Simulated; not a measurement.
# Re2O12Y2Sr4, PBE: a self-consistent calculation at fixed positions

Program: an electronic-structure code (development build), plane waves with its own PAW datasets. The cell is disordered. It was generated, and needn't be a real material.

## Input

Lengths are in Å, energies in eV and positions fractional. Keys for the starting density, mixing and convergence are left out.

```yaml
crystal:
  lattice:
    - [6.847435, -0.600922, 0.719548]
    - [0.674824, 6.538433, -0.497252]
    - [0.204585, 0.362427, 6.71434]
  atoms:
    - { symbol: Re, position: [0.246473, 0.290826, 0.759049] }
    - { symbol: Re, position: [0.759837, 0.021206, 0.947887] }
    - { symbol: O, position: [0.798382, 0.557472, 0.520648] }
    - { symbol: O, position: [0.038168, 0.275526, 0.405492] }
    - { symbol: O, position: [2.5e-05, 0.300464, 0.07494] }
    - { symbol: O, position: [0.962884, 0.442759, 0.729339] }
    - { symbol: O, position: [0.437266, 0.55864, 0.889671] }
    - { symbol: O, position: [0.416261, 0.693028, 0.162889] }
    - { symbol: O, position: [0.043824, 0.581868, 0.460397] }
    - { symbol: O, position: [0.706308, 0.395321, 0.357251] }
    - { symbol: O, position: [0.032914, 0.509675, 0.220938] }
    - { symbol: O, position: [0.450535, 0.927202, 0.263347] }
    - { symbol: O, position: [0.732077, 0.307297, 0.788625] }
    - { symbol: O, position: [0.888671, 0.115388, 0.223874] }
    - { symbol: "Y", position: [0.347404, 0.322246, 0.172221] }
    - { symbol: "Y", position: [0.155205, 0.898818, 0.047949] }
    - { symbol: Sr, position: [0.753391, 0.578624, 0.036498] }
    - { symbol: Sr, position: [0.608319, 0.084428, 0.540526] }
    - { symbol: Sr, position: [0.05933, 0.939622, 0.575553] }
    - { symbol: Sr, position: [0.441868, 0.629295, 0.524842] }
kpoints:
  mp_grid: { grid: [3, 3, 3], shift: [0.0, 0.0, 0.5] }
magnetization:
  spin_polarized: false
scf:
  occupations: { method: fermi_dirac, width: 0.0224 }
  lower_state_search: "off"
hamiltonian:
  pseudopotentials: { kind: paw }
  xc: pbe
basis:
  ecutwfc: 420
```

## Result

- Free energy: -50391.6231 eV per cell, -2519.5812 eV per atom (its zero depends on the PAW datasets)
- Energy extrapolated to zero smearing: -50391.6087 eV per cell
- Valence electrons: 164
- k-points at the start of the run: 14
- Spin: not polarised

Electrons near each atom are the smooth valence density's integral over a sphere (radii in Å: Re 1.40, O 0.95, Y 1.40, Sr 1.40). The spheres may overlap, only waves up to 11 Å⁻¹ are summed, and the values aren't ionic charges.

| Atom | Electrons |
|---|---|
| Re 1 | 13.31 |
| Re 2 | 13.36 |
| O 3 | 5.38 |
| O 4 | 5.42 |
| O 5 | 5.47 |
| O 6 | 5.40 |
| O 7 | 5.49 |
| O 8 | 5.54 |
| O 9 | 5.45 |
| O 10 | 5.50 |
| O 11 | 5.50 |
| O 12 | 5.50 |
| O 13 | 5.47 |
| O 14 | 5.47 |
| Y 15 | 8.85 |
| Y 16 | 8.79 |
| Sr 17 | 8.25 |
| Sr 18 | 8.21 |
| Sr 19 | 8.22 |
| Sr 20 | 8.21 |

Long-wave Fourier components of the smooth valence density, as its integral over the cell times exp(-iG·r), in electrons:

| h k l | d, Å | Re | Im |
|---|---|---|---|
| 1 0 0 | 6.853 | 10.7 | 3.13 |
| 0 0 1 | 6.669 | 5.95 | -5.67 |
| 0 1 0 | 6.590 | -13.5 | -19.1 |
| 1 0 1 | 5.123 | -3.21 | 1.36 |
| 1 1 0 | 4.774 | 2.03 | -7.87 |
| 0 1 -1 | 4.735 | -0.09 | -1.76 |
| 1 -1 0 | 4.727 | -2.88 | 15.0 |
| 0 1 1 | 4.642 | 16.1 | -1.08 |
| 1 0 -1 | 4.497 | 0.55 | 1.57 |
| 1 -1 1 | 4.060 | 12.9 | 20.1 |
| 1 1 1 | 4.029 | -4.22 | 1.56 |
| 1 1 -1 | 3.750 | 16.2 | 4.72 |
| 1 -1 -1 | 3.681 | 7.80 | -0.75 |
| 2 0 0 | 3.426 | 0.12 | 5.59 |

This state isn't known to be the ground state.
